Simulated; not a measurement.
# B2Lu, a composed functional: a self-consistent calculation at fixed positions

Program: an electronic-structure code (development build), plane waves with its own PAW datasets. The cell is a known structure type with other elements put in, then strained and with its atoms displaced. It was generated, and needn't be a real material.

## Input

Lengths are in Å, energies in eV and positions fractional. Keys for the starting density, mixing and convergence are left out.

```yaml
crystal:
  lattice:
    - [1.563924, 2.79686, 0.021573]
    - [-1.635016, 2.837905, -0.027736]
    - [0.061928, -0.004469, 4.094]
  atoms:
    - { symbol: B, position: [0.29844, 0.3572, 0.532355] }
    - { symbol: B, position: [0.693155, 0.696608, 0.427003] }
    - { symbol: Lu, position: [0.022218, 0.945983, 0.943216] }
kpoints:
  mp_grid: { grid: [6, 6, 5], shift: [0.0, 0.5, 0.5] }
magnetization:
  spin_polarized: false
scf:
  occupations: { method: gaussian, width: 0.0248 }
  lower_state_search: "off"
hamiltonian:
  pseudopotentials: { kind: paw }
  xc: { exchange: r2scan, correlation: pbesol }
basis:
  ecutwfc: 500
```

## Result

- Free energy: -15071.0272 eV per cell, -5023.6757 eV per atom (its zero depends on the PAW datasets)
- Energy extrapolated to zero smearing: -15071.0270 eV per cell
- Valence electrons: 31
- k-points at the start of the run: 90
- Spin: not polarised

Electrons near each atom are the smooth valence density's integral over a sphere (radii in Å: B 1.15, Lu 1.40). The spheres may overlap, only waves up to 11 Å⁻¹ are summed, and the values aren't ionic charges.

| Atom | Electrons |
|---|---|
| B 1 | 3.03 |
| B 2 | 2.96 |
| Lu 3 | 23.10 |

Long-wave Fourier components of the smooth valence density, as the integral over the cell of the density times exp(-iG·r), in electrons:

| h k l | d, Å | Re | Im |
|---|---|---|---|
| 0 0 1 | 4.093 | 14.9 | 6.52 |
| 1 1 0 | 2.817 | 14.5 | 3.56 |
| 0 1 0 | 2.811 | 14.3 | 5.73 |
| 1 0 0 | 2.751 | 15.4 | -2.30 |
| 0 1 -1 | 2.348 | 14.8 | -0.31 |
| 1 1 -1 | 2.322 | 15.7 | -2.68 |
| 1 1 1 | 2.318 | 12.8 | 7.55 |
| 1 0 1 | 2.310 | 15.0 | 3.25 |
| 0 1 1 | 2.288 | 12.1 | 9.03 |
| 1 0 -1 | 2.256 | 12.3 | -6.64 |
| 0 0 2 | 2.046 | 10.4 | 8.52 |
| 0 1 -2 | 1.677 | 9.55 | -3.74 |
| 1 0 2 | 1.662 | 8.33 | 5.44 |
| 1 1 -2 | 1.657 | 8.47 | -4.81 |

This state isn't known to be the ground state.
